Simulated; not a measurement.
# La3Mg3Tl3, r2SCAN: a self-consistent calculation at fixed positions

Program: an electronic-structure code (development build), plane waves with its own PAW datasets. The cell matches entry 7222792 of the Crystallography Open Database, at 1.013 times its volume per atom.

## Input

Lengths are in Å, energies in eV and positions fractional. Keys for the starting density, mixing and convergence are left out.

```yaml
crystal:
  lattice:
    - [7.84705, 0.0, 0.0]
    - [-3.923525, 6.795749, 0.0]
    - [0.0, 0.0, 4.799225]
  atoms:
    - { symbol: La, position: [0.42374, 0.0, 0.0] }
    - { symbol: La, position: [0.57626, 0.57626, 0.0] }
    - { symbol: La, position: [0.0, 0.42374, 0.0] }
    - { symbol: Mg, position: [0.7552, 0.0, 0.5] }
    - { symbol: Mg, position: [0.2448, 0.2448, 0.5] }
    - { symbol: Mg, position: [0.0, 0.7552, 0.5] }
    - { symbol: Tl, position: [0.0, 0.0, 0.0] }
    - { symbol: Tl, position: [0.6667, 0.3333, 0.5] }
    - { symbol: Tl, position: [0.3333, 0.6667, 0.5] }
kpoints:
  mp_grid: { grid: [3, 3, 4], shift: [0.0, 0.0, 0.0] }
magnetization:
  spin_polarized: false
scf:
  occupations: { method: fermi_dirac }
  lower_state_search: "off"
hamiltonian:
  pseudopotentials: { kind: paw }
  xc: r2scan
basis:
  ecutwfc: 500
```

## Result

- Free energy: -58953.3322 eV per cell, -6550.3702 eV per atom (its zero depends on the PAW datasets)
- Energy extrapolated to zero smearing: -58953.2828 eV per cell
- Valence electrons: 102
- k-points at the start of the run: 12
- Spin: not polarised

Electrons near each atom are the smooth valence density's integral over a sphere (radii in Å: La 1.40, Mg 1.40, Tl 1.40). The spheres may overlap, only waves up to 11 Å⁻¹ are summed, and the values aren't ionic charges.

| Atom | Electrons |
|---|---|
| La 1 | 8.15 |
| La 2 | 8.15 |
| La 3 | 8.15 |
| Mg 4 | 8.86 |
| Mg 5 | 8.86 |
| Mg 6 | 8.86 |
| Tl 7 | 11.46 |
| Tl 8 | 11.50 |
| Tl 9 | 11.50 |

Long-wave Fourier components of the smooth valence density, as its integral over the cell times exp(-iG·r), in electrons:

| h k l | d, Å | Re | Im |
|---|---|---|---|
| 0 1 0 | 6.796 | 2.90 | 0.00 |
| 1 0 0 | 6.796 | 2.90 | 0.00 |
| 1 -1 0 | 6.796 | 2.88 | 0.00 |
| 0 0 1 | 4.799 | -14.3 | 0.00 |
| 1 1 0 | 3.924 | 12.5 | 5.25 |
| 2 -1 0 | 3.924 | 12.5 | -5.25 |
| 1 -2 0 | 3.924 | 12.5 | 5.25 |
| 0 1 1 | 3.920 | 4.87 | 0.00 |
| 0 1 -1 | 3.920 | 4.87 | 0.00 |
| 1 0 1 | 3.920 | 4.87 | 0.00 |
| 1 0 -1 | 3.920 | 4.87 | 0.00 |
| 1 -1 1 | 3.920 | 4.88 | 0.00 |
| 1 -1 -1 | 3.920 | 4.88 | 0.00 |
| 0 2 0 | 3.398 | 2.71 | 0.00 |

This state isn't known to be the ground state.
